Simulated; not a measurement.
# PtCl4K2, a composed functional: a self-consistent calculation at fixed positions

Program: an electronic-structure code (development build), plane waves with its own PAW datasets. The cell matches entry 7243940 of the Crystallography Open Database, at 0.996 times its volume per atom.

## Input

Lengths are in Å, energies in eV and positions fractional. Keys for the starting density, mixing and convergence are left out.

```yaml
crystal:
  lattice:
    - [7.05884984, 0.0, 0.0]
    - [0.0, 7.05884984, 0.0]
    - [0.0, 0.0, 4.15114854]
  atoms:
    - { symbol: Pt, position: [0.5, 0.5, 0.5] }
    - { symbol: Cl, position: [0.737, 0.263, 0.5] }
    - { symbol: Cl, position: [0.737, 0.737, 0.5] }
    - { symbol: Cl, position: [0.263, 0.737, 0.5] }
    - { symbol: Cl, position: [0.263, 0.263, 0.5] }
    - { symbol: K, position: [0.0, 0.5, 0.0] }
    - { symbol: K, position: [0.5, 0.0, 0.0] }
kpoints:
  mp_grid: { grid: [3, 3, 4], shift: [0.5, 0.5, 0.0] }
magnetization:
  spin_polarized: false
scf:
  occupations: { method: fermi_dirac }
  lower_state_search: "off"
hamiltonian:
  pseudopotentials: { kind: paw }
  xc: { exchange: r2scan, correlation: pbe }
basis:
  ecutwfc: 500
```

## Result

- Free energy: -19965.6649 eV per cell, -2852.2378 eV per atom (its zero depends on the PAW datasets)
- Energy extrapolated to zero smearing: -19965.6649 eV per cell
- Valence electrons: 64
- k-points at the start of the run: 9
- Spin: not polarised

Electrons near each atom are the smooth valence density's integral over a sphere (radii in Å: Pt 1.40, Cl 1.28, K 1.40). The spheres may overlap, only waves up to 11 Å⁻¹ are summed, and the values aren't ionic charges.

| Atom | Electrons |
|---|---|
| Pt 1 | 16.93 |
| Cl 2 | 6.28 |
| Cl 3 | 6.28 |
| Cl 4 | 6.28 |
| Cl 5 | 6.28 |
| K 6 | 7.81 |
| K 7 | 7.81 |

Long-wave Fourier components of the smooth valence density, as its integral over the cell times exp(-iG·r), in electrons:

| h k l | d, Å | Re | Im |
|---|---|---|---|
| 0 1 0 | 7.059 | -18.3 | 0.00 |
| 1 0 0 | 7.059 | -18.3 | 0.00 |
| 1 1 0 | 4.991 | 0.98 | 0.00 |
| 1 -1 0 | 4.991 | 0.98 | 0.00 |
| 0 0 1 | 4.151 | -20.5 | 0.00 |
| 0 1 1 | 3.578 | 13.7 | 0.00 |
| 0 1 -1 | 3.578 | 13.7 | 0.00 |
| 1 0 1 | 3.578 | 13.7 | 0.00 |
| 1 0 -1 | 3.578 | 13.7 | 0.00 |
| 0 2 0 | 3.529 | 6.85 | 0.00 |
| 2 0 0 | 3.529 | 6.85 | 0.00 |
| 1 1 1 | 3.192 | -22.0 | 0.00 |
| 1 1 -1 | 3.192 | -22.0 | 0.00 |
| 1 -1 1 | 3.192 | -22.0 | 0.00 |

This state isn't known to be the ground state.
